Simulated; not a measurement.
# Bi4La2Au2, r2SCAN with spin-orbit coupling: a self-consistent calculation at fixed positions

Program: an electronic-structure code (development build), plane waves with its own PAW datasets. The cell is strained, with displaced atoms. It was generated, and needn't be a real material.

## Input

Lengths are in Å, energies in eV and positions fractional. Keys for the starting density, mixing and convergence are left out.

```yaml
crystal:
  lattice:
    - [4.688485, 0.008251, -0.034644]
    - [0.008251, 4.533471, -0.132477]
    - [-0.07446, -0.284726, 9.726853]
  atoms:
    - { symbol: Bi, position: [0.216195, 0.273686, 0.821399] }
    - { symbol: Bi, position: [0.782689, 0.75289, 0.183706] }
    - { symbol: La, position: [0.68197, 0.765537, 0.758887] }
    - { symbol: La, position: [0.224904, 0.251256, 0.229755] }
    - { symbol: Bi, position: [0.769796, 0.25537, 0.48739] }
    - { symbol: Bi, position: [0.251132, 0.749628, 0.492302] }
    - { symbol: Au, position: [0.756505, 0.261216, 0.994554] }
    - { symbol: Au, position: [0.191034, 0.722611, 0.962791] }
kpoints:
  mp_grid: { grid: [4, 4, 2], shift: [0.5, 0.5, 0.0] }
magnetization:
  noncollinear: true
  spin_orbit: true
scf:
  occupations: { method: fermi_dirac }
hamiltonian:
  pseudopotentials: { kind: paw_fr }
  xc: r2scan
basis:
  ecutwfc: 500
```

## Result

- Free energy: -88291.7866 eV per cell, -11036.4733 eV per atom (its zero depends on the PAW datasets)
- Energy extrapolated to zero smearing: -88291.7416 eV per cell
- Valence electrons: 120
- k-points at the start of the run: 16
- Spin: spinor wavefunctions, with every site's spin moment under 0.01 μB

Electrons near each atom are the smooth valence density's integral over a sphere (radii in Å: Bi 1.40, La 1.40, Au 1.40). The spheres may overlap, only waves up to 11 Å⁻¹ are summed, and the values aren't ionic charges.

| Atom | Electrons |
|---|---|
| Bi 1 | 13.23 |
| Bi 2 | 13.06 |
| La 3 | 8.25 |
| La 4 | 8.25 |
| Bi 5 | 12.97 |
| Bi 6 | 12.98 |
| Au 7 | 17.99 |
| Au 8 | 18.15 |

Long-wave Fourier components of the smooth valence density, as its integral over the cell times exp(-iG·r), in electrons:

| h k l | d, Å | Re | Im |
|---|---|---|---|
| 0 0 1 | 9.714 | 21.2 | 2.88 |
| 0 0 2 | 4.857 | 23.5 | 10.5 |
| 1 0 0 | 4.688 | 10.4 | 0.45 |
| 0 1 0 | 4.528 | -4.89 | -0.08 |
| 1 0 -1 | 4.247 | -3.65 | 3.20 |
| 0 1 -1 | 4.199 | -7.18 | 0.22 |
| 1 0 1 | 4.198 | 16.3 | -1.68 |
| 0 1 1 | 4.015 | 0.06 | -2.71 |
| 0 1 -2 | 3.413 | -10.4 | 0.16 |
| 1 0 -2 | 3.398 | -11.1 | -0.20 |
| 1 0 2 | 3.348 | 20.0 | 3.83 |
| 1 1 0 | 3.261 | 14.8 | 2.89 |
| 1 -1 0 | 3.252 | -17.3 | 2.52 |
| 0 0 3 | 3.238 | -13.8 | 6.71 |

This state isn't known to be the ground state.
